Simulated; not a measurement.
# Na2C4Ag2N4, RPBE with spin-orbit coupling: a self-consistent calculation at fixed positions

Program: an electronic-structure code (development build), plane waves with its own PAW datasets. The cell is strained, with displaced atoms. It was generated, and needn't be a real material.

## Input

Lengths are in Å, energies in eV and positions fractional. Keys for the starting density, mixing and convergence are left out.

```yaml
crystal:
  lattice:
    - [-0.003996, 3.723684, -0.001392]
    - [3.274608, -1.865381, -0.030656]
    - [0.783355, 0.005836, -17.242745]
  atoms:
    - { symbol: Na, position: [0.96351, 0.998871, 0.24981] }
    - { symbol: Na, position: [0.02711, 0.000121, 0.750329] }
    - { symbol: C, position: [0.798462, 0.377024, 0.89192] }
    - { symbol: C, position: [0.405832, 0.602582, 0.608736] }
    - { symbol: C, position: [0.201742, 0.608841, 0.107554] }
    - { symbol: C, position: [0.571934, 0.373612, 0.38985] }
    - { symbol: Ag, position: [0.506443, 0.504057, 0.500049] }
    - { symbol: Ag, position: [0.000544, 0.49787, 0.999695] }
    - { symbol: "N", position: [0.686827, 0.320418, 0.826195] }
    - { symbol: "N", position: [0.364843, 0.679595, 0.672393] }
    - { symbol: "N", position: [0.307714, 0.685842, 0.170902] }
    - { symbol: "N", position: [0.622786, 0.323709, 0.328036] }
kpoints:
  mp_grid: { grid: [6, 6, 1], shift: [0.0, 0.0, 0.0] }
magnetization:
  noncollinear: true
  spin_orbit: true
scf:
  occupations: { method: fermi_dirac }
hamiltonian:
  pseudopotentials: { kind: paw_fr }
  xc: rpbe
basis:
  ecutwfc: 420
```

## Result

- Free energy: -20731.3857 eV per cell, -1727.6155 eV per atom (its zero depends on the PAW datasets)
- Energy extrapolated to zero smearing: -20731.3857 eV per cell
- Valence electrons: 92
- k-points at the start of the run: 20
- Spin: spinor wavefunctions, with every site's spin moment under 0.01 μB

Electrons near each atom are the smooth valence density's integral over a sphere (radii in Å: Na 1.40, C 1.06, Ag 1.40, N 1.02). The spheres may overlap, only waves up to 11 Å⁻¹ are summed, and the values aren't ionic charges.

| Atom | Electrons |
|---|---|
| Na 1 | 8.24 |
| Na 2 | 8.25 |
| C 3 | 4.51 |
| C 4 | 4.59 |
| C 5 | 4.66 |
| C 6 | 4.79 |
| Ag 7 | 18.27 |
| Ag 8 | 18.32 |
| N 9 | 5.25 |
| N 10 | 5.30 |
| N 11 | 5.34 |
| N 12 | 5.45 |

Long-wave Fourier components of the smooth valence density, as its integral over the cell times exp(-iG·r), in electrons:

| h k l | d, Å | Re | Im |
|---|---|---|---|
| 0 0 1 | 17.234 | 0.07 | 0.08 |
| 0 0 2 | 8.617 | 11.2 | 0.00 |
| 0 0 3 | 5.745 | 0.11 | -0.15 |
| 0 0 4 | 4.309 | 28.5 | -0.16 |
| 0 0 5 | 3.447 | 0.08 | 0.49 |
| 0 1 0 | 3.268 | -26.6 | -0.17 |
| 0 1 1 | 3.243 | 0.24 | -0.46 |
| 1 -1 0 | 3.238 | 3.25 | 0.23 |
| 1 0 0 | 3.232 | 2.95 | 0.34 |
| 1 -1 -1 | 3.198 | -31.9 | 0.76 |
| 1 0 1 | 3.193 | 31.9 | -0.04 |
| 0 1 -1 | 3.179 | 0.02 | -0.20 |
| 1 -1 1 | 3.167 | -31.8 | 0.47 |
| 1 0 -1 | 3.161 | 31.5 | -0.66 |

This state isn't known to be the ground state.
